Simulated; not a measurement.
# Y2O4Cu2, a composed functional: a self-consistent calculation at fixed positions

Program: an electronic-structure code (development build), plane waves with its own PAW datasets. The cell is disordered. It was generated, and needn't be a real material.

## Input

Lengths are in Å, energies in eV and positions fractional. Keys for the starting density, mixing and convergence are left out.

```yaml
crystal:
  lattice:
    - [4.828816, 0.429354, -0.947189]
    - [0.263638, 5.148072, -0.296872]
    - [-0.252632, 0.702717, 5.028846]
  atoms:
    - { symbol: "Y", position: [0.133416, 0.209256, 0.305641] }
    - { symbol: "Y", position: [0.54163, 0.208327, 0.894407] }
    - { symbol: O, position: [0.622502, 0.616321, 0.223004] }
    - { symbol: O, position: [0.340634, 0.734905, 0.498474] }
    - { symbol: O, position: [0.887989, 0.708214, 0.080604] }
    - { symbol: O, position: [0.257236, 0.650454, 0.16369] }
    - { symbol: Cu, position: [0.067754, 0.931793, 0.806531] }
    - { symbol: Cu, position: [0.857377, 0.539073, 0.642232] }
kpoints:
  mp_grid: { grid: [4, 4, 4], shift: [0.5, 0.5, 0.5] }
magnetization:
  spin_polarized: false
scf:
  occupations: { method: gaussian, width: 0.0112 }
  lower_state_search: "off"
hamiltonian:
  pseudopotentials: { kind: paw }
  xc: { exchange: { pbe: 0.45, b88: 0.55 }, correlation: pbe }
basis:
  ecutwfc: 420
```

## Result

- Free energy: -23233.9437 eV per cell, -2904.2430 eV per atom (its zero depends on the PAW datasets)
- Energy extrapolated to zero smearing: -23233.9435 eV per cell
- Valence electrons: 84
- k-points at the start of the run: 32
- Spin: not polarised

Electrons near each atom are the smooth valence density's integral over a sphere (radii in Å: Y 1.40, O 0.95, Cu 1.40). The spheres may overlap, only waves up to 11 Å⁻¹ are summed, and the values aren't ionic charges.

| Atom | Electrons |
|---|---|
| Y 1 | 8.84 |
| Y 2 | 8.80 |
| O 3 | 5.45 |
| O 4 | 5.40 |
| O 5 | 5.47 |
| O 6 | 5.47 |
| Cu 7 | 18.51 |
| Cu 8 | 18.27 |

Long-wave Fourier components of the smooth valence density, as the integral over the cell of the density times exp(-iG·r), in electrons:

| h k l | d, Å | Re | Im |
|---|---|---|---|
| 0 1 0 | 5.072 | -5.94 | 14.2 |
| 0 0 1 | 4.919 | 1.61 | 14.3 |
| 1 0 0 | 4.741 | 20.8 | -0.17 |
| 1 0 -1 | 3.918 | 6.04 | -17.2 |
| 1 1 0 | 3.802 | 4.48 | -10.4 |
| 0 1 1 | 3.756 | 10.4 | 6.59 |
| 0 1 -1 | 3.343 | 14.2 | -8.32 |
| 1 -1 0 | 3.202 | 5.16 | -25.7 |
| 1 1 -1 | 3.176 | 10.1 | 10.6 |
| 1 0 1 | 3.064 | -8.65 | 12.6 |
| 1 -1 -1 | 3.031 | -18.3 | -0.61 |
| 1 1 1 | 2.864 | 6.93 | 20.6 |
| 0 2 0 | 2.536 | 5.21 | -10.4 |
| 0 0 2 | 2.459 | -14.2 | -5.39 |

This state isn't known to be the ground state.
